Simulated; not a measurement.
# Li2Ti4O8, PBE +U: a self-consistent calculation at fixed positions

Program: an electronic-structure code (development build), plane waves with its own PAW datasets. The cell is a known structure type with other elements put in, at an estimated volume. It was generated, and needn't be a real material.

## Input

Lengths are in Å, energies in eV and positions fractional. Keys for the starting density, mixing and convergence are left out.

```yaml
crystal:
  lattice:
    - [0.0, 4.12418366, 4.12418366]
    - [4.12418366, 0.0, 4.12418366]
    - [4.12418366, 4.12418366, 0.0]
  atoms:
    - { symbol: Li, position: [0.125, 0.125, 0.125] }
    - { symbol: Li, position: [0.875, 0.875, 0.875] }
    - { symbol: Ti, position: [0.5, 0.5, 0.5] }
    - { symbol: Ti, position: [0.0, 0.5, 0.5] }
    - { symbol: Ti, position: [0.5, 0.5, 0.0] }
    - { symbol: Ti, position: [0.5, 0.0, 0.5] }
    - { symbol: O, position: [0.2647, 0.2647, 0.2647] }
    - { symbol: O, position: [0.2941, 0.7353, 0.7353] }
    - { symbol: O, position: [0.2647, 0.2647, 0.7059] }
    - { symbol: O, position: [0.7353, 0.2941, 0.7353] }
    - { symbol: O, position: [0.7059, 0.2647, 0.2647] }
    - { symbol: O, position: [0.7353, 0.7353, 0.7353] }
    - { symbol: O, position: [0.2647, 0.7059, 0.2647] }
    - { symbol: O, position: [0.7353, 0.7353, 0.2941] }
kpoints:
  mp_grid: { grid: [4, 4, 4], shift: [0.0, 0.0, 0.0] }
magnetization:
  spin_polarized: true
scf:
  occupations: { method: gaussian, width: 0.0316 }
hamiltonian:
  pseudopotentials: { kind: paw }
  xc: pbe
  hubbard:
    projectors: all-electron-ortho-atomic
    sites: [{ species: Ti, l: d, u_eff: 6.83 }]
basis:
  ecutwfc: 420
```

## Result

- Free energy: -14945.1247 eV per cell, -1067.5089 eV per atom (its zero depends on the PAW datasets)
- Energy extrapolated to zero smearing: -14945.1247 eV per cell
- Valence electrons: 102
- k-points at the start of the run: 36 (the crystal's symmetry wasn't imposed)
- Spin: collinear
- Total spin moment of the cell: about 0.0 μB

Electrons near each atom are the smooth valence density's integral over a sphere (radii in Å: Li 1.40, Ti 1.40, O 0.95). The spheres may overlap, only waves up to 11 Å⁻¹ are summed, and the values aren't ionic charges. The spin moments are the program's own, from other spheres that don't overlap.

| Atom | Electrons | Spin moment, μB |
|---|---|---|
| Li 1 | 3.42 | 0.00 |
| Li 2 | 3.42 | 0.00 |
| Ti 3 | 12.27 | 0.67 |
| Ti 4 | 12.27 | -0.67 |
| Ti 5 | 12.07 | 0.00 |
| Ti 6 | 12.07 | 0.00 |
| O 7 | 5.87 | -0.01 |
| O 8 | 5.87 | 0.01 |
| O 9 | 5.89 | 0.00 |
| O 10 | 5.89 | 0.00 |
| O 11 | 5.87 | 0.01 |
| O 12 | 5.87 | -0.01 |
| O 13 | 5.89 | 0.00 |
| O 14 | 5.89 | 0.00 |

Long-wave Fourier components of the smooth valence density, as its integral over the cell times exp(-iG·r), in electrons:

| h k l | d, Å | Re | Im |
|---|---|---|---|
| 0 0 1 | 4.762 | -21.5 | 0.00 |
| 0 1 0 | 4.762 | -21.5 | 0.00 |
| 1 0 0 | 4.762 | -21.3 | 0.00 |
| 1 1 1 | 4.762 | 21.3 | 0.00 |
| 0 1 1 | 4.124 | 0.39 | 0.00 |
| 0 1 -1 | 2.916 | 5.14 | 0.00 |
| 1 0 -1 | 2.916 | 5.02 | 0.00 |
| 1 1 2 | 2.916 | -5.02 | 0.00 |
| 1 2 1 | 2.916 | -5.02 | 0.00 |
| 1 -1 0 | 2.916 | 5.02 | 0.00 |
| 2 1 1 | 2.916 | -4.53 | 0.00 |
| 0 1 2 | 2.487 | -13.1 | 0.00 |
| 0 2 1 | 2.487 | -13.1 | 0.00 |
| 1 0 2 | 2.487 | -12.9 | 0.00 |

This state isn't known to be the ground state.
